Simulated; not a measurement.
# Rb5SCoCu2, PBE: a self-consistent calculation at fixed positions

Program: an electronic-structure code (development build), plane waves with its own PAW datasets. The cell is disordered. It was generated, and needn't be a real material.

## Input

Lengths are in Å, energies in eV and positions fractional. Keys for the starting density, mixing and convergence are left out.

```yaml
crystal:
  lattice:
    - [6.945257, 0.547329, 0.013776]
    - [2.294292, 6.856394, -1.079111]
    - [-0.086929, 0.135693, 7.146136]
  atoms:
    - { symbol: Rb, position: [0.759373, 0.061983, 0.426887] }
    - { symbol: S, position: [0.911659, 0.407257, 0.51126] }
    - { symbol: Rb, position: [0.319558, 0.915942, 0.069248] }
    - { symbol: Rb, position: [0.795381, 0.366882, 0.954828] }
    - { symbol: Rb, position: [0.289747, 0.380039, 0.749826] }
    - { symbol: Rb, position: [0.470062, 0.744811, 0.547509] }
    - { symbol: Co, position: [0.733079, 0.932254, 0.837679] }
    - { symbol: Cu, position: [0.327794, 0.454809, 0.239417] }
    - { symbol: Cu, position: [0.982919, 0.706613, 0.082341] }
kpoints:
  mp_grid: { grid: [3, 3, 3], shift: [0.0, 0.5, 0.0] }
magnetization:
  spin_polarized: false
scf:
  occupations: { method: cold, width: 0.0323 }
  lower_state_search: "off"
hamiltonian:
  pseudopotentials: { kind: paw }
  xc: pbe
basis:
  ecutwfc: 420
```

## Result

- Free energy: -35610.6477 eV per cell, -3956.7386 eV per atom (its zero depends on the PAW datasets)
- Energy extrapolated to zero smearing: -35610.6498 eV per cell
- Valence electrons: 106
- k-points at the start of the run: 14
- Spin: not polarised

Electrons near each atom are the smooth valence density's integral over a sphere (radii in Å: Rb 1.40, S 1.32, Co 1.39, Cu 1.40). The spheres may overlap, only waves up to 11 Å⁻¹ are summed, and the values aren't ionic charges.

| Atom | Electrons |
|---|---|
| Rb 1 | 7.49 |
| S 2 | 5.17 |
| Rb 3 | 7.47 |
| Rb 4 | 7.47 |
| Rb 5 | 7.49 |
| Rb 6 | 7.49 |
| Co 7 | 16.09 |
| Cu 8 | 18.12 |
| Cu 9 | 18.19 |

Long-wave Fourier components of the smooth valence density, as its integral over the cell times exp(-iG·r), in electrons:

| h k l | d, Å | Re | Im |
|---|---|---|---|
| 0 0 1 | 7.076 | 20.0 | -7.57 |
| 0 1 0 | 6.675 | -9.47 | 13.6 |
| 1 0 0 | 6.419 | 2.76 | 4.19 |
| 1 1 0 | 5.916 | -7.63 | 35.4 |
| 0 1 -1 | 5.239 | -0.50 | -4.90 |
| 1 0 1 | 4.870 | -7.79 | -1.32 |
| 1 1 -1 | 4.733 | -18.8 | 26.2 |
| 1 0 -1 | 4.647 | 35.8 | 5.50 |
| 0 1 1 | 4.546 | 4.06 | 33.5 |
| 1 1 1 | 4.366 | 3.95 | 5.80 |
| 1 -1 0 | 3.927 | 1.57 | 17.2 |
| 1 -1 1 | 3.609 | -12.0 | -21.0 |
| 1 2 0 | 3.586 | -11.6 | -13.9 |
| 0 0 2 | 3.538 | -0.56 | -3.90 |

This state isn't known to be the ground state.
